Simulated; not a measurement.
# Fe2S4K2, r2SCAN: a self-consistent calculation at fixed positions

Program: an electronic-structure code (development build), plane waves with its own PAW datasets. The cell is a crystal's, with a point defect. It was generated, and needn't be a real material.

## Input

Lengths are in Å, energies in eV and positions fractional. Keys for the starting density, mixing and convergence are left out.

```yaml
crystal:
  lattice:
    - [3.508159, 5.659828, -0.043331]
    - [3.524027, -5.669748, 0.154388]
    - [2.035622, 0.08369, -4.871043]
  atoms:
    - { symbol: Fe, position: [0.997579, 0.987854, 0.75465], spin: 4.0 }
    - { symbol: S, position: [0.006527, 0.011832, 0.249197] }
    - { symbol: K, position: [0.358376, 0.643229, 0.745712] }
    - { symbol: K, position: [0.64636, 0.351352, 0.249285] }
    - { symbol: Fe, position: [0.294562, 0.071226, 0.89379], spin: 4.0 }
    - { symbol: S, position: [0.92334, 0.712452, 0.621199] }
    - { symbol: S, position: [0.705364, 0.932212, 0.115919] }
    - { symbol: S, position: [0.065447, 0.285446, 0.376062] }
kpoints:
  mp_grid: { grid: [3, 3, 4], shift: [0.5, 0.5, 0.0] }
magnetization:
  spin_polarized: true
scf:
  occupations: { method: fermi_dirac }
hamiltonian:
  pseudopotentials: { kind: paw }
  xc: r2scan
basis:
  ecutwfc: 500
```

## Result

- Free energy: -15679.4300 eV per cell, -1959.9288 eV per atom (its zero depends on the PAW datasets)
- Energy extrapolated to zero smearing: -15679.4000 eV per cell
- Valence electrons: 74
- k-points at the start of the run: 19
- Spin: collinear
- Total spin moment of the cell: about 6.1 μB

Electrons near each atom are the smooth valence density's integral over a sphere (radii in Å: Fe 1.40, S 1.32, K 1.40). The spheres may overlap, only waves up to 11 Å⁻¹ are summed, and the values aren't ionic charges. The spin moments are the program's own, from other spheres that don't overlap.

| Atom | Electrons | Spin moment, μB |
|---|---|---|
| Fe 1 | 16.32 | 2.58 |
| S 2 | 5.88 | -0.06 |
| K 3 | 7.83 | 0.01 |
| K 4 | 7.84 | 0.02 |
| Fe 5 | 15.59 | 2.77 |
| S 6 | 5.61 | 0.06 |
| S 7 | 5.46 | -0.02 |
| S 8 | 5.60 | 0.03 |

Long-wave Fourier components of the smooth valence density, as its integral over the cell times exp(-iG·r), in electrons:

| h k l | d, Å | Re | Im |
|---|---|---|---|
| 0 1 0 | 5.697 | 25.2 | -3.58 |
| 1 -1 0 | 5.662 | 20.5 | -10.0 |
| 1 0 0 | 5.619 | 13.3 | -8.70 |
| 0 0 1 | 4.900 | 8.10 | 15.2 |
| 1 0 1 | 4.524 | 9.62 | 0.53 |
| 0 1 1 | 4.449 | 1.69 | 10.8 |
| 1 -1 1 | 3.771 | 5.87 | 3.51 |
| 1 -1 -1 | 3.643 | -2.83 | -18.1 |
| 1 1 1 | 3.351 | -2.22 | 0.09 |
| 1 -2 0 | 3.291 | 27.1 | -9.29 |
| 1 1 0 | 3.265 | 11.9 | -6.04 |
| 0 1 -1 | 3.255 | 21.6 | -17.0 |
| 2 -1 0 | 3.246 | 13.2 | -0.25 |
| 1 0 -1 | 3.198 | -21.6 | -14.3 |

This state isn't known to be the ground state.
